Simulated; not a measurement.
# S8Tl3Au2P2, PBE: a self-consistent calculation at fixed positions

Program: an electronic-structure code (development build), plane waves with its own PAW datasets. The cell is a crystal's, with a point defect. It was generated, and needn't be a real material.

## Input

Lengths are in Å, energies in eV and positions fractional. Keys for the starting density, mixing and convergence are left out.

```yaml
crystal:
  lattice:
    - [6.285978, -0.057448, -0.098077]
    - [-0.059316, 6.429456, 0.094497]
    - [-0.738446, 0.135444, 8.717052]
  atoms:
    - { symbol: S, position: [0.884103, 0.480086, 0.243573] }
    - { symbol: S, position: [0.103253, 0.989077, 0.757519] }
    - { symbol: S, position: [0.115989, 0.496669, 0.759027] }
    - { symbol: S, position: [0.904276, 0.995822, 0.253825] }
    - { symbol: Tl, position: [0.424579, 0.261817, 0.149221] }
    - { symbol: Tl, position: [0.555865, 0.737966, 0.842253] }
    - { symbol: S, position: [0.30467, 0.260618, 0.509738] }
    - { symbol: S, position: [0.709305, 0.750085, 0.492226] }
    - { symbol: Au, position: [0.010194, 0.483335, 0.002414] }
    - { symbol: Au, position: [0.008805, 0.017824, 0.995331] }
    - { symbol: P, position: [0.2946, 0.262401, 0.749071] }
    - { symbol: P, position: [0.719066, 0.741115, 0.274671] }
    - { symbol: Tl, position: [0.195815, 0.741685, 0.453916] }
    - { symbol: S, position: [0.54923, 0.226748, 0.845831] }
    - { symbol: S, position: [0.45614, 0.750795, 0.154931] }
kpoints:
  mp_grid: { grid: [3, 3, 2], shift: [0.0, 0.0, 0.0] }
magnetization:
  spin_polarized: false
scf:
  occupations: { method: fermi_dirac }
  lower_state_search: "off"
hamiltonian:
  pseudopotentials: { kind: paw }
  xc: pbe
basis:
  ecutwfc: 420
```

## Result

- Free energy: -69359.7033 eV per cell, -4623.9802 eV per atom (its zero depends on the PAW datasets)
- Energy extrapolated to zero smearing: -69359.5945 eV per cell
- Valence electrons: 135
- k-points at the start of the run: 10
- Spin: not polarised

Electrons near each atom are the smooth valence density's integral over a sphere (radii in Å: S 1.32, Tl 1.40, Au 1.40, P 1.39). The spheres may overlap, only waves up to 11 Å⁻¹ are summed, and the values aren't ionic charges.

| Atom | Electrons |
|---|---|
| S 1 | 5.56 |
| S 2 | 5.54 |
| S 3 | 5.73 |
| S 4 | 5.54 |
| Tl 5 | 11.18 |
| Tl 6 | 11.17 |
| S 7 | 5.30 |
| S 8 | 5.55 |
| Au 9 | 17.94 |
| Au 10 | 17.94 |
| P 11 | 6.33 |
| P 12 | 6.30 |
| Tl 13 | 11.17 |
| S 14 | 5.82 |
| S 15 | 5.66 |

Long-wave Fourier components of the smooth valence density, as its integral over the cell times exp(-iG·r), in electrons:

| h k l | d, Å | Re | Im |
|---|---|---|---|
| 0 0 1 | 8.702 | 32.8 | -2.68 |
| 0 1 0 | 6.427 | -2.28 | 7.10 |
| 1 0 0 | 6.255 | 18.3 | -13.3 |
| 1 0 -1 | 5.337 | 9.31 | 7.58 |
| 0 1 1 | 5.243 | 0.53 | -12.9 |
| 0 1 -1 | 5.099 | -0.40 | -15.2 |
| 1 0 1 | 4.855 | 22.5 | 3.64 |
| 1 -1 0 | 4.518 | 11.2 | 1.23 |
| 1 1 0 | 4.448 | -8.43 | 0.83 |
| 0 0 2 | 4.351 | 14.6 | 6.64 |
| 1 -1 -1 | 4.170 | 10.5 | 3.65 |
| 1 1 -1 | 4.044 | -9.04 | -5.09 |
| 1 1 1 | 3.882 | 2.73 | -7.89 |
| 1 -1 1 | 3.866 | -3.17 | 7.35 |

This state isn't known to be the ground state.
